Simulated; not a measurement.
# Li2Pt, r2SCANh: a self-consistent calculation at fixed positions

Program: an electronic-structure code (development build), plane waves with its own PAW datasets. The cell is strained, with displaced atoms. It was generated, and needn't be a real material.

## Input

Lengths are in Å, energies in eV and positions fractional. Keys for the starting density, mixing and convergence are left out.

```yaml
crystal:
  lattice:
    - [4.102784, -0.016402, -4.6e-05]
    - [-2.065596, 3.511394, -0.007057]
    - [-2.9e-05, -0.005168, 2.587276]
  atoms:
    - { symbol: Li, position: [0.375692, 0.660646, 0.484778] }
    - { symbol: Li, position: [0.66121, 0.355353, 0.504601] }
    - { symbol: Pt, position: [0.002178, 0.004077, 0.024197] }
kpoints:
  mp_grid: { grid: [3, 3, 4], shift: [0, 0, 0] }
magnetization:
  spin_polarized: false
scf:
  occupations: { method: fermi_dirac }
hamiltonian:
  pseudopotentials: { kind: paw }
  xc: r2scanh
basis:
  ecutwfc: 500
```

## Result

The hybrid ran on the mesh above. Its free energy and density were then corrected to a 5×5×7 mesh, by adding the change that an r2SCAN run showed between the two meshes.

- Free energy: -12947.1780 eV per cell, -4315.7260 eV per atom (its zero depends on the PAW datasets)
- Valence electrons: 24
- k-points at the start of the run: 19
- Spin: not polarised

Electrons near each atom are the smooth valence density's integral over a sphere (radii in Å: Li 1.40, Pt 1.40). The spheres may overlap, only waves up to 11 Å⁻¹ are summed, and the values aren't ionic charges.

| Atom | Electrons |
|---|---|
| Li 1 | 3.16 |
| Li 2 | 3.13 |
| Pt 3 | 17.20 |

Long-wave Fourier components of the smooth valence density, as its integral over the cell times exp(-iG·r), in electrons:

| h k l | d, Å | Re | Im |
|---|---|---|---|
| 1 -1 0 | 3.553 | 11.4 | 0.23 |
| 1 0 0 | 3.528 | 9.95 | 0.14 |
| 0 1 0 | 3.503 | 10.1 | -0.19 |
| 0 0 1 | 2.587 | 5.76 | -1.54 |
| 1 -1 1 | 2.094 | 7.86 | -1.00 |
| 1 -1 -1 | 2.090 | 7.44 | 1.06 |
| 1 0 -1 | 2.088 | 8.82 | 0.65 |
| 0 1 -1 | 2.085 | 8.38 | 0.73 |
| 1 0 1 | 2.084 | 8.49 | -1.27 |
| 0 1 1 | 2.077 | 8.59 | -1.23 |
| 2 -1 0 | 2.051 | 9.34 | -0.51 |
| 1 -2 0 | 2.037 | 9.35 | 0.20 |
| 1 1 0 | 2.023 | 9.34 | -0.74 |
| 2 -2 0 | 1.776 | 2.68 | 0.42 |

This state isn't known to be the ground state.
